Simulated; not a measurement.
# As4Pd4Tl2, a composed functional: a self-consistent calculation at fixed positions

Program: an electronic-structure code (development build), plane waves with its own PAW datasets. The cell is a known structure type with other elements put in, at an estimated volume. It was generated, and needn't be a real material.

## Input

Lengths are in Å, energies in eV and positions fractional. Keys for the starting density, mixing and convergence are left out.

```yaml
crystal:
  lattice:
    - [7.435324, 0.0, 0.0]
    - [0.0, 7.435324, 0.0]
    - [0.0, 0.0, 3.634109]
  atoms:
    - { symbol: As, position: [0.1773, 0.6773, 0.5] }
    - { symbol: As, position: [0.3227, 0.1773, 0.5] }
    - { symbol: As, position: [0.8227, 0.3227, 0.5] }
    - { symbol: As, position: [0.6773, 0.8227, 0.5] }
    - { symbol: Pd, position: [0.376, 0.876, 0.0] }
    - { symbol: Pd, position: [0.124, 0.376, 0.0] }
    - { symbol: Pd, position: [0.624, 0.124, 0.0] }
    - { symbol: Pd, position: [0.876, 0.624, 0.0] }
    - { symbol: Tl, position: [0.0, 0.0, 0.0] }
    - { symbol: Tl, position: [0.5, 0.5, 0.0] }
kpoints:
  mp_grid: { grid: [3, 3, 5], shift: [0.0, 0.0, 0.5] }
magnetization:
  spin_polarized: false
scf:
  occupations: { method: cold, width: 0.0362 }
  lower_state_search: "off"
hamiltonian:
  pseudopotentials: { kind: paw }
  xc:
    exchange: { pbe: { weight: 1.0, kappa: 0.474, mu: 0.2097 } }
    correlation: lyp
basis:
  ecutwfc: 420
```

## Result

- Free energy: -69981.3986 eV per cell, -6998.1399 eV per atom (its zero depends on the PAW datasets)
- Energy extrapolated to zero smearing: -69981.3986 eV per cell
- Valence electrons: 158
- k-points at the start of the run: 9
- Spin: not polarised

Electrons near each atom are the smooth valence density's integral over a sphere (radii in Å: As 1.40, Pd 1.40, Tl 1.40). The spheres may overlap, only waves up to 11 Å⁻¹ are summed, and the values aren't ionic charges.

| Atom | Electrons |
|---|---|
| As 1 | 13.80 |
| As 2 | 13.80 |
| As 3 | 13.80 |
| As 4 | 13.80 |
| Pd 5 | 17.21 |
| Pd 6 | 17.21 |
| Pd 7 | 17.21 |
| Pd 8 | 17.21 |
| Tl 9 | 11.30 |
| Tl 10 | 11.30 |

Long-wave Fourier components of the smooth valence density, as its integral over the cell times exp(-iG·r), in electrons:

| h k l | d, Å | Re | Im |
|---|---|---|---|
| 1 1 0 | 5.258 | -20.8 | 0.00 |
| 1 -1 0 | 5.258 | -20.8 | 0.00 |
| 0 2 0 | 3.718 | -10.2 | 0.00 |
| 2 0 0 | 3.718 | -10.2 | 0.00 |
| 0 0 1 | 3.634 | 24.8 | 0.00 |
| 1 2 0 | 3.325 | 5.03 | 0.00 |
| 1 -2 0 | 3.325 | -5.03 | 0.00 |
| 2 1 0 | 3.325 | -5.03 | 0.00 |
| 2 -1 0 | 3.325 | 5.03 | 0.00 |
| 1 1 1 | 2.990 | -1.96 | 0.00 |
| 1 1 -1 | 2.990 | -1.96 | 0.00 |
| 1 -1 1 | 2.990 | -1.96 | 0.00 |
| 1 -1 -1 | 2.990 | -1.96 | 0.00 |
| 2 2 0 | 2.629 | 25.3 | 0.00 |

This state isn't known to be the ground state.
